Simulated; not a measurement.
# CsH, r2SCAN: a self-consistent calculation at fixed positions

Program: an electronic-structure code (development build), plane waves with its own PAW datasets. The cell matches entry 9008622 of the Crystallography Open Database, at 1.006 times its volume per atom.

## Input

Lengths are in Å, energies in eV and positions fractional. Keys for the starting density, mixing and convergence are left out.

```yaml
crystal:
  lattice:
    - [0.0, 3.194224, 3.194224]
    - [3.194224, 0.0, 3.194224]
    - [3.194224, 3.194224, 0.0]
  atoms:
    - { symbol: Cs, position: [0.0, 0.0, 0.0] }
    - { symbol: H, position: [0.5, 0.5, 0.5] }
kpoints:
  mp_grid: { grid: [5, 5, 5], shift: [0.0, 0.0, 0.0] }
magnetization:
  spin_polarized: false
scf:
  occupations: { method: gaussian, width: 0.0303 }
  lower_state_search: "off"
hamiltonian:
  pseudopotentials: { kind: paw }
  xc: r2scan
basis:
  ecutwfc: 500
```

## Result

- Free energy: -5702.3908 eV per cell, -2851.1954 eV per atom (its zero depends on the PAW datasets)
- Energy extrapolated to zero smearing: -5702.3908 eV per cell
- Valence electrons: 10
- k-points at the start of the run: 10
- Spin: not polarised

Electrons near each atom are the smooth valence density's integral over a sphere (radii in Å: Cs 1.40, H 0.66). The spheres may overlap, only waves up to 11 Å⁻¹ are summed, and the values aren't ionic charges.

| Atom | Electrons |
|---|---|
| Cs 1 | 6.68 |
| H 2 | 0.60 |

Long-wave Fourier components of the smooth valence density, as its integral over the cell times exp(-iG·r), in electrons:

| h k l | d, Å | Re | Im |
|---|---|---|---|
| 1 1 1 | 3.688 | 3.20 | 0.00 |
| 0 0 1 | 3.688 | 3.20 | 0.00 |
| 0 1 0 | 3.688 | 3.20 | 0.00 |
| 1 0 0 | 3.688 | 3.20 | 0.00 |
| 0 1 1 | 3.194 | 4.33 | 0.00 |
| 1 0 1 | 3.194 | 4.33 | 0.00 |
| 1 1 0 | 3.194 | 4.33 | 0.00 |
| 0 1 -1 | 2.259 | 1.79 | 0.00 |
| 1 0 -1 | 2.259 | 1.79 | 0.00 |
| 1 1 2 | 2.259 | 1.79 | 0.00 |
| 1 2 1 | 2.259 | 1.79 | 0.00 |
| 1 -1 0 | 2.259 | 1.79 | 0.00 |
| 2 1 1 | 2.259 | 1.79 | 0.00 |
| 0 1 2 | 1.926 | 0.04 | 0.00 |

This state isn't known to be the ground state.
